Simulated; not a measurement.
# Sb2Na2Ti2O, a composed functional: a self-consistent calculation at fixed positions

Program: an electronic-structure code (development build), plane waves with its own PAW datasets. The cell is strained, with displaced atoms. It was generated, and needn't be a real material.

## Input

Lengths are in Å, energies in eV and positions fractional. Keys for the starting density, mixing and convergence are left out.

```yaml
crystal:
  lattice:
    - [0.006313, 4.265941, -0.004248]
    - [4.157474, 0.006313, 0.013492]
    - [2.054995, 2.144595, -8.26944]
  atoms:
    - { symbol: Sb, position: [0.080032, 0.079885, 0.780408] }
    - { symbol: Sb, position: [0.873871, 0.880758, 0.232694] }
    - { symbol: Na, position: [0.315935, 0.287355, 0.360175] }
    - { symbol: Na, position: [0.693548, 0.693185, 0.632898] }
    - { symbol: Ti, position: [0.463393, 0.994365, 0.006168] }
    - { symbol: Ti, position: [0.995379, 0.478507, 0.99585] }
    - { symbol: O, position: [0.502943, 0.522293, 0.992511] }
kpoints:
  mp_grid: { grid: [3, 3, 1], shift: [0, 0, 0] }
magnetization:
  spin_polarized: false
scf:
  occupations: { method: methfessel_paxton, width: 0.1387 }
hamiltonian:
  pseudopotentials: { kind: paw }
  xc:
    exchange: pbe
    correlation: pbe
    exx: { coeff: 0.387, omega: 0.169 }
basis:
  ecutwfc: 420
```

## Result

The hybrid ran on the mesh above. Its free energy and density were then corrected to a 4×5×2 mesh, by adding the change that a PBE run showed between the two meshes.

- Free energy: -21525.4451 eV per cell, -3075.0636 eV per atom (its zero depends on the PAW datasets)
- Valence electrons: 78
- k-points at the start of the run: 5
- Spin: not polarised

Electrons near each atom are the smooth valence density's integral over a sphere (radii in Å: Sb 1.40, Na 1.40, Ti 1.40, O 0.95). The spheres may overlap, only waves up to 11 Å⁻¹ are summed, and the values aren't ionic charges.

| Atom | Electrons |
|---|---|
| Sb 1 | 13.36 |
| Sb 2 | 13.33 |
| Na 3 | 8.26 |
| Na 4 | 8.25 |
| Ti 5 | 11.00 |
| Ti 6 | 10.92 |
| O 7 | 5.75 |

Long-wave Fourier components of the smooth valence density, as its integral over the cell times exp(-iG·r), in electrons:

| h k l | d, Å | Re | Im |
|---|---|---|---|
| 0 0 1 | 8.274 | 20.9 | -0.28 |
| 0 0 2 | 4.137 | -0.60 | 1.94 |
| 1 0 1 | 4.133 | 4.12 | 0.33 |
| 1 0 0 | 4.129 | 7.10 | 1.04 |
| 0 1 0 | 4.038 | 8.58 | 1.77 |
| 0 1 1 | 4.026 | 2.66 | -0.36 |
| 1 0 2 | 3.378 | -2.59 | -1.46 |
| 1 0 -1 | 3.371 | -0.49 | -4.20 |
| 0 1 -1 | 3.330 | -0.71 | -0.36 |
| 0 1 2 | 3.310 | -2.58 | -0.62 |
| 1 1 1 | 2.982 | 20.6 | 1.15 |
| 1 -1 0 | 2.973 | 21.3 | -0.90 |
| 1 1 0 | 2.808 | -14.3 | -2.64 |
| 1 -1 1 | 2.803 | -15.6 | 0.80 |

This state isn't known to be the ground state.
